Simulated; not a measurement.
# Rh6Mo2, PBE with spin-orbit coupling: a self-consistent calculation at fixed positions

Program: an electronic-structure code (development build), plane waves with its own PAW datasets. The cell is a crystal's, with a point defect. It was generated, and needn't be a real material.

## Input

Lengths are in Å, energies in eV and positions fractional. Keys for the starting density, mixing and convergence are left out.

```yaml
crystal:
  lattice:
    - [2.713482, 4.833714, -0.044587]
    - [-2.747517, 4.853364, -0.033145]
    - [-0.009122, -0.035781, 4.298202]
  atoms:
    - { symbol: Rh, position: [0.341839, 0.311288, 0.274794], spin: 1, spin_axis: [-0.00212, -0.00832, 0.99996] }
    - { symbol: Mo, position: [0.641963, 0.65746, 0.758199], spin: 2, spin_axis: [-0.00212, -0.00832, 0.99996] }
    - { symbol: Rh, position: [0.825323, 0.843981, 0.255522], spin: 1, spin_axis: [-0.00212, -0.00832, 0.99996] }
    - { symbol: Rh, position: [0.118405, 0.68795, 0.781859], spin: 1, spin_axis: [-0.00212, -0.00832, 0.99996] }
    - { symbol: Rh, position: [0.321415, 0.852254, 0.284628], spin: 1, spin_axis: [-0.00212, -0.00832, 0.99996] }
    - { symbol: Rh, position: [0.159351, 0.172865, 0.76437], spin: 1, spin_axis: [-0.00212, -0.00832, 0.99996] }
    - { symbol: Rh, position: [0.855761, 0.343268, 0.291116], spin: 1, spin_axis: [-0.00212, -0.00832, 0.99996] }
    - { symbol: Mo, position: [0.642343, 0.182118, 0.78239], spin: 2, spin_axis: [-0.00212, -0.00832, 0.99996] }
kpoints:
  mp_grid: { grid: [4, 4, 4], shift: [0.0, 0.5, 0.0] }
magnetization:
  noncollinear: true
  spin_orbit: true
scf:
  occupations: { method: methfessel_paxton, width: 0.084 }
hamiltonian:
  pseudopotentials: { kind: paw_fr }
  xc: pbe
basis:
  ecutwfc: 420
```

## Result

- Free energy: -48342.9667 eV per cell, -6042.8708 eV per atom (its zero depends on the PAW datasets)
- Energy extrapolated to zero smearing: -48342.9662 eV per cell
- Valence electrons: 130
- k-points at the start of the run: 64
- Spin: spinor wavefunctions, with every site's spin moment under 0.01 μB

Electrons near each atom are the smooth valence density's integral over a sphere (radii in Å: Rh 1.40, Mo 1.40). The spheres may overlap, only waves up to 11 Å⁻¹ are summed, and the values aren't ionic charges.

| Atom | Electrons |
|---|---|
| Rh 1 | 16.51 |
| Mo 2 | 12.85 |
| Rh 3 | 16.54 |
| Rh 4 | 16.47 |
| Rh 5 | 16.47 |
| Rh 6 | 16.60 |
| Rh 7 | 16.57 |
| Mo 8 | 12.85 |

Long-wave Fourier components of the smooth valence density, as its integral over the cell times exp(-iG·r), in electrons:

| h k l | d, Å | Re | Im |
|---|---|---|---|
| 1 1 0 | 4.843 | -4.43 | -1.67 |
| 0 1 0 | 4.772 | 2.90 | -2.04 |
| 1 0 0 | 4.742 | 5.53 | -5.21 |
| 0 0 1 | 4.298 | -2.39 | -5.89 |
| 1 1 -1 | 3.241 | 1.14 | 2.72 |
| 1 0 -1 | 3.203 | -2.68 | -2.72 |
| 0 1 -1 | 3.200 | 1.69 | 4.58 |
| 1 1 1 | 3.189 | -1.03 | 8.16 |
| 0 1 1 | 3.187 | -0.38 | -1.05 |
| 1 0 1 | 3.166 | 4.57 | 3.30 |
| 1 2 0 | 2.788 | -6.15 | 5.64 |
| 2 1 0 | 2.771 | -1.99 | 1.41 |
| 1 -1 0 | 2.730 | 1.04 | -6.25 |
| 2 2 0 | 2.421 | -38.6 | -6.45 |

This state isn't known to be the ground state.
